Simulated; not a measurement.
# Ru4Zr4, PBEsol: a self-consistent calculation at fixed positions

Program: an electronic-structure code (development build), plane waves with its own PAW datasets. The cell is strained, with displaced atoms. It was generated, and needn't be a real material.

## Input

Lengths are in Å, energies in eV and positions fractional. Keys for the starting density, mixing and convergence are left out.

```yaml
crystal:
  lattice:
    - [3.222062, 0.019165, -3.236874]
    - [0.052, 6.435952, 0.01367]
    - [3.20673, 0.032835, 3.221541]
  atoms:
    - { symbol: Ru, position: [0.968642, 0.008051, 0.031777] }
    - { symbol: Ru, position: [0.994923, 0.503782, 0.024236] }
    - { symbol: Ru, position: [0.479332, 0.013752, 0.538902] }
    - { symbol: Ru, position: [0.504973, 0.47052, 0.561952] }
    - { symbol: Zr, position: [0.986397, 0.259668, 0.517309] }
    - { symbol: Zr, position: [0.990137, 0.738765, 0.49822] }
    - { symbol: Zr, position: [0.505432, 0.237249, 0.993286] }
    - { symbol: Zr, position: [0.489549, 0.736659, 0.965248] }
kpoints:
  mp_grid: { grid: [4, 3, 4], shift: [0.0, 0.5, 0.5] }
magnetization:
  spin_polarized: false
scf:
  occupations: { method: fermi_dirac }
  lower_state_search: "off"
hamiltonian:
  pseudopotentials: { kind: paw }
  xc: pbesol
basis:
  ecutwfc: 420
```

## Result

- Free energy: -39784.3057 eV per cell, -4973.0382 eV per atom (its zero depends on the PAW datasets)
- Energy extrapolated to zero smearing: -39784.2563 eV per cell
- Valence electrons: 112
- k-points at the start of the run: 24
- Spin: not polarised

Electrons near each atom are the smooth valence density's integral over a sphere (radii in Å: Ru 1.40, Zr 1.40). The spheres may overlap, only waves up to 11 Å⁻¹ are summed, and the values aren't ionic charges.

| Atom | Electrons |
|---|---|
| Ru 1 | 15.29 |
| Ru 2 | 15.36 |
| Ru 3 | 15.35 |
| Ru 4 | 15.51 |
| Zr 5 | 10.38 |
| Zr 6 | 10.24 |
| Zr 7 | 10.51 |
| Zr 8 | 10.33 |

Long-wave Fourier components of the smooth valence density, as its integral over the cell times exp(-iG·r), in electrons:

| h k l | d, Å | Re | Im |
|---|---|---|---|
| 0 1 0 | 6.435 | -1.16 | -4.27 |
| 1 0 0 | 4.567 | -0.17 | 2.67 |
| 0 0 1 | 4.545 | 0.80 | 6.57 |
| 1 1 0 | 3.739 | -0.27 | 2.87 |
| 0 1 1 | 3.738 | 0.78 | 0.20 |
| 1 -1 0 | 3.710 | -2.18 | -2.78 |
| 0 1 -1 | 3.687 | -0.40 | 4.58 |
| 1 0 -1 | 3.229 | 13.4 | 13.3 |
| 0 2 0 | 3.218 | 14.9 | -1.83 |
| 1 0 1 | 3.214 | 14.7 | -8.91 |
| 1 1 1 | 2.894 | 2.96 | 1.65 |
| 1 -1 -1 | 2.891 | 0.38 | 4.73 |
| 1 1 -1 | 2.881 | 0.03 | -0.43 |
| 1 -1 1 | 2.857 | 0.36 | 6.24 |

This state isn't known to be the ground state.
